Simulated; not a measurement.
# Sb6Sm8, a composed functional: a self-consistent calculation at fixed positions

Program: an electronic-structure code (development build), plane waves with its own PAW datasets. The cell is strained, with displaced atoms. It was generated, and needn't be a real material.

## Input

Lengths are in Å, energies in eV and positions fractional. Keys for the starting density, mixing and convergence are left out.

```yaml
crystal:
  lattice:
    - [-4.700085, 4.559072, 4.549717]
    - [4.780527, -4.576433, 4.647519]
    - [4.651297, 4.527644, -4.567078]
  atoms:
    - { symbol: Sb, position: [0.280459, 0.628455, 0.348158] }
    - { symbol: Sb, position: [0.356517, 0.237142, 0.641752] }
    - { symbol: Sb, position: [0.691912, 0.813032, 0.084332] }
    - { symbol: Sb, position: [0.14662, 0.756407, 0.871799] }
    - { symbol: Sb, position: [0.622336, 0.4037, 0.278043] }
    - { symbol: Sb, position: [0.888518, 0.078167, 0.728647] }
    - { symbol: Sm, position: [0.129694, 0.157726, 0.141457] }
    - { symbol: Sm, position: [0.876742, 0.503809, 0.016532] }
    - { symbol: Sm, position: [0.514032, 0.000774, 0.341589] }
    - { symbol: Sm, position: [0.983139, 0.856084, 0.504325] }
    - { symbol: Sm, position: [0.345183, 0.505404, 0.983563] }
    - { symbol: Sm, position: [0.638175, 0.646742, 0.631363] }
    - { symbol: Sm, position: [0.00433, 0.36532, 0.535357] }
    - { symbol: Sm, position: [0.515727, 0.038936, 0.890544] }
kpoints:
  mp_grid: { grid: [3, 3, 3], shift: [0.5, 0.0, 0.0] }
magnetization:
  spin_polarized: false
scf:
  occupations: { method: fermi_dirac }
  lower_state_search: standard
hamiltonian:
  pseudopotentials: { kind: paw }
  xc: { exchange: r2scan, correlation: pbesol }
basis:
  ecutwfc: 500
```

## Result

- Free energy: -105179.4285 eV per cell, -7512.8163 eV per atom (its zero depends on the PAW datasets)
- Energy extrapolated to zero smearing: -105178.9889 eV per cell
- Valence electrons: 218
- k-points at the start of the run: 14
- Spin: not polarised

Electrons near each atom are the smooth valence density's integral over a sphere (radii in Å: Sb 1.40, Sm 1.40). The spheres may overlap, only waves up to 11 Å⁻¹ are summed, and the values aren't ionic charges.

| Atom | Electrons |
|---|---|
| Sb 1 | 13.44 |
| Sb 2 | 13.36 |
| Sb 3 | 13.45 |
| Sb 4 | 13.42 |
| Sb 5 | 13.42 |
| Sb 6 | 13.53 |
| Sm 7 | 13.74 |
| Sm 8 | 13.74 |
| Sm 9 | 13.77 |
| Sm 10 | 13.91 |
| Sm 11 | 13.96 |
| Sm 12 | 13.85 |
| Sm 13 | 13.78 |
| Sm 14 | 13.77 |

Long-wave Fourier components of the smooth valence density, as its integral over the cell times exp(-iG·r), in electrons:

| h k l | d, Å | Re | Im |
|---|---|---|---|
| 0 1 0 | 6.641 | -3.47 | 5.55 |
| 1 -1 0 | 6.578 | 7.53 | 6.59 |
| 1 0 -1 | 6.528 | -6.62 | -15.0 |
| 0 0 1 | 6.509 | 3.18 | 2.48 |
| 0 1 -1 | 6.475 | -4.53 | -4.21 |
| 1 0 0 | 6.452 | -4.27 | -1.50 |
| 1 -1 -1 | 4.715 | -8.44 | -3.63 |
| 1 1 -1 | 4.598 | 2.28 | -0.09 |
| 1 -1 1 | 4.543 | -6.69 | 7.75 |
| 1 -2 0 | 3.848 | 1.09 | 5.19 |
| 0 1 1 | 3.815 | -1.76 | 16.7 |
| 2 -1 -1 | 3.799 | 10.0 | 14.5 |
| 0 2 -1 | 3.795 | 2.03 | 0.84 |
| 1 0 -2 | 3.777 | 2.01 | 15.7 |

This state isn't known to be the ground state.
